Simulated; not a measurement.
# TiSe2, r2SCAN0: a self-consistent calculation at fixed positions

Program: an electronic-structure code (development build), plane waves with its own PAW datasets. The cell matches entry 1548816 of the Crystallography Open Database, at 1.006 times its volume per atom.

## Input

Lengths are in Å, energies in eV and positions fractional. Keys for the starting density, mixing and convergence are left out.

```yaml
crystal:
  lattice:
    - [3.542791, 0.0, 0.0]
    - [-1.771395, 3.068151, 0.0]
    - [0.0, 0.0, 6.01553]
  atoms:
    - { symbol: Ti, position: [0.0, 0.0, 0.0], spin: 1.0 }
    - { symbol: Se, position: [0.3333, 0.6667, 0.2552], spin: 0.0 }
    - { symbol: Se, position: [0.6667, 0.3333, 0.7448], spin: 0.0 }
kpoints:
  mp_grid: { grid: [4, 4, 2], shift: [0, 0, 0] }
magnetization:
  spin_polarized: true
scf:
  occupations: { method: fermi_dirac }
hamiltonian:
  pseudopotentials: { kind: paw }
  xc: r2scan0
basis:
  ecutwfc: 500
```

## Result

The hybrid ran on the mesh above. Its free energy and density were then corrected to a 6×6×3 mesh, by adding the change that an r2SCAN run showed between the two meshes.

- Free energy: -13461.6802 eV per cell, -4487.2267 eV per atom (its zero depends on the PAW datasets)
- Valence electrons: 44
- k-points at the start of the run: 14
- Spin: collinear, with every site's spin moment under 0.01 μB

Electrons near each atom are the smooth valence density's integral over a sphere (radii in Å: Ti 1.40, Se 1.40). The spheres may overlap, only waves up to 11 Å⁻¹ are summed, and the values aren't ionic charges.

| Atom | Electrons |
|---|---|
| Ti 1 | 10.86 |
| Se 2 | 15.16 |
| Se 3 | 15.16 |

Long-wave Fourier components of the smooth valence density, as its integral over the cell times exp(-iG·r), in electrons:

| h k l | d, Å | Re | Im |
|---|---|---|---|
| 0 0 1 | 6.016 | 9.26 | 0.00 |
| 0 1 0 | 3.068 | -3.82 | 0.00 |
| 1 0 0 | 3.068 | -3.82 | 0.00 |
| 1 -1 0 | 3.068 | -3.83 | 0.00 |
| 0 0 2 | 3.008 | -14.7 | 0.00 |
| 0 1 1 | 2.733 | 24.6 | 0.00 |
| 0 1 -1 | 2.733 | -10.9 | 0.00 |
| 1 0 1 | 2.733 | -10.9 | 0.00 |
| 1 0 -1 | 2.733 | 24.6 | 0.00 |
| 1 -1 1 | 2.733 | 24.6 | 0.00 |
| 1 -1 -1 | 2.733 | -10.8 | 0.00 |
| 0 1 2 | 2.148 | 12.6 | 0.00 |
| 0 1 -2 | 2.148 | 14.3 | 0.00 |
| 1 0 2 | 2.148 | 14.3 | 0.00 |

This state isn't known to be the ground state.
